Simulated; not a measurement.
# Ba2Mn2Dy6, PBE: a self-consistent calculation at fixed positions

Program: an electronic-structure code (development build), plane waves with its own PAW datasets. The cell is a known structure type with other elements put in, at an estimated volume. It was generated, and needn't be a real material.

## Input

Lengths are in Å, energies in eV and positions fractional. Keys for the starting density, mixing and convergence are left out.

```yaml
crystal:
  lattice:
    - [3.53830124, 6.01477615, 0.0]
    - [3.53830124, -6.01477615, 0.0]
    - [0.0, 0.0, -5.86407436]
  atoms:
    - { symbol: Ba, position: [0.3364, 0.6636, 0.75] }
    - { symbol: Ba, position: [0.6636, 0.3364, 0.25] }
    - { symbol: Mn, position: [0.0, 0.0, 0.0], spin: 1.7 }
    - { symbol: Mn, position: [0.0, 0.0, 0.5], spin: 1.7 }
    - { symbol: Dy, position: [0.8303, 0.1697, 0.75], spin: 5.0 }
    - { symbol: Dy, position: [0.1697, 0.8303, 0.25], spin: 5.0 }
    - { symbol: Dy, position: [0.3271, 0.1601, 0.75], spin: 5.0 }
    - { symbol: Dy, position: [0.6729, 0.8399, 0.25], spin: 5.0 }
    - { symbol: Dy, position: [0.1601, 0.3271, 0.25], spin: 5.0 }
    - { symbol: Dy, position: [0.8399, 0.6729, 0.75], spin: 5.0 }
kpoints:
  mp_grid: { grid: [3, 3, 3], shift: [0.0, 0.0, 0.0] }
magnetization:
  spin_polarized: true
scf:
  occupations: { method: gaussian, width: 0.2362 }
  lower_state_search: "off"
hamiltonian:
  pseudopotentials: { kind: paw }
  xc: pbe
basis:
  ecutwfc: 420
```

## Result

- Free energy: -83324.8263 eV per cell, -8332.4826 eV per atom (its zero depends on the PAW datasets)
- Valence electrons: 170
- Spin: collinear
- Total spin moment of the cell: about 29.7 μB

Electrons near each atom are the smooth valence density's integral over a sphere (radii in Å: Ba 1.40, Mn 1.40, Dy 1.40). The spheres may overlap, only waves up to 11 Å⁻¹ are summed, and the values aren't ionic charges. The spin moments are the program's own, from other spheres that don't overlap.

| Atom | Electrons | Spin moment, μB |
|---|---|---|
| Ba 1 | 7.49 | -0.02 |
| Ba 2 | 7.49 | -0.02 |
| Mn 3 | 15.30 | 0.42 |
| Mn 4 | 15.30 | 0.42 |
| Dy 5 | 18.10 | 4.70 |
| Dy 6 | 18.10 | 4.70 |
| Dy 7 | 18.13 | 4.70 |
| Dy 8 | 18.13 | 4.70 |
| Dy 9 | 18.13 | 4.70 |
| Dy 10 | 18.13 | 4.70 |

Long-wave Fourier components of the smooth valence density, as its integral over the cell times exp(-iG·r), in electrons:

| h k l | d, Å | Re | Im |
|---|---|---|---|
| 0 1 0 | 6.099 | 39.2 | 0.00 |
| 1 0 0 | 6.099 | 39.2 | 0.00 |
| 1 -1 0 | 6.015 | 36.7 | 0.00 |
| 0 1 1 | 4.227 | 16.1 | 0.00 |
| 0 1 -1 | 4.227 | -16.1 | 0.00 |
| 1 0 1 | 4.227 | -16.1 | 0.00 |
| 1 0 -1 | 4.227 | 16.1 | 0.00 |
| 1 -1 1 | 4.199 | 17.4 | 0.00 |
| 1 -1 -1 | 4.199 | -17.4 | 0.00 |
| 1 1 0 | 3.538 | 4.06 | 0.00 |
| 1 -2 0 | 3.489 | 3.80 | 0.00 |
| 2 -1 0 | 3.489 | 3.80 | 0.00 |
| 0 2 0 | 3.050 | -20.9 | 0.00 |
| 2 0 0 | 3.050 | -20.9 | 0.00 |

This state isn't known to be the ground state. An open f shell has many self-consistent states, and a run often ends in a higher one.
